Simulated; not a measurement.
# C2Ba2S6, PBE: a self-consistent calculation at fixed positions

Program: an electronic-structure code (development build), plane waves with its own PAW datasets. The cell is a known structure type with other elements put in, then strained and with its atoms displaced. It was generated, and needn't be a real material.

## Input

Lengths are in Å, energies in eV and positions fractional. Keys for the starting density, mixing and convergence are left out.

```yaml
crystal:
  lattice:
    - [3.170375, 5.761716, -0.17545]
    - [-3.142149, 5.745419, -0.14237]
    - [-0.027706, -0.153687, 5.345251]
  atoms:
    - { symbol: C, position: [0.990105, 0.025921, 0.018741] }
    - { symbol: C, position: [0.978443, 0.002249, 0.512534] }
    - { symbol: Ba, position: [0.322476, 0.338122, 0.752537] }
    - { symbol: Ba, position: [0.664045, 0.669822, 0.236188] }
    - { symbol: S, position: [0.1675, 0.193385, 0.286837] }
    - { symbol: S, position: [0.838646, 0.319365, 0.734707] }
    - { symbol: S, position: [0.671255, 0.180796, 0.256661] }
    - { symbol: S, position: [0.818369, 0.854763, 0.745602] }
    - { symbol: S, position: [0.177123, 0.64625, 0.276391] }
    - { symbol: S, position: [0.30763, 0.82689, 0.754788] }
kpoints:
  mp_grid: { grid: [3, 3, 4], shift: [0.0, 0.0, 0.0] }
magnetization:
  spin_polarized: false
scf:
  occupations: { method: methfessel_paxton, width: 0.2117 }
  lower_state_search: "off"
hamiltonian:
  pseudopotentials: { kind: paw }
  xc: pbe
basis:
  ecutwfc: 420
```

## Result

- Free energy: -17810.5931 eV per cell, -1781.0593 eV per atom (its zero depends on the PAW datasets)
- Energy extrapolated to zero smearing: -17810.5920 eV per cell
- Valence electrons: 64
- k-points at the start of the run: 19
- Spin: not polarised

Electrons near each atom are the smooth valence density's integral over a sphere (radii in Å: C 1.06, Ba 1.40, S 1.32). The spheres may overlap, only waves up to 11 Å⁻¹ are summed, and the values aren't ionic charges.

| Atom | Electrons |
|---|---|
| C 1 | 3.18 |
| C 2 | 3.33 |
| Ba 3 | 7.42 |
| Ba 4 | 7.38 |
| S 5 | 5.17 |
| S 6 | 5.24 |
| S 7 | 5.21 |
| S 8 | 5.21 |
| S 9 | 5.12 |
| S 10 | 5.18 |

Long-wave Fourier components of the smooth valence density, as its integral over the cell times exp(-iG·r), in electrons:

| h k l | d, Å | Re | Im |
|---|---|---|---|
| 1 1 0 | 5.747 | 4.71 | 1.11 |
| 1 0 0 | 5.543 | 4.91 | -0.04 |
| 0 1 0 | 5.522 | 3.39 | -1.74 |
| 0 0 1 | 5.339 | -1.78 | 0.10 |
| 1 1 -1 | 4.026 | 2.84 | -1.77 |
| 1 0 -1 | 3.917 | -3.87 | 0.01 |
| 0 1 -1 | 3.873 | -2.09 | -0.76 |
| 1 1 1 | 3.806 | -2.80 | 0.12 |
| 0 1 1 | 3.804 | 1.79 | 2.11 |
| 1 0 1 | 3.778 | 1.49 | 1.42 |
| 2 1 0 | 3.282 | 6.69 | 0.80 |
| 1 2 0 | 3.268 | 6.42 | 0.25 |
| 1 -1 0 | 3.156 | 6.08 | 2.83 |
| 2 2 0 | 2.873 | -4.00 | 0.07 |

This state isn't known to be the ground state.
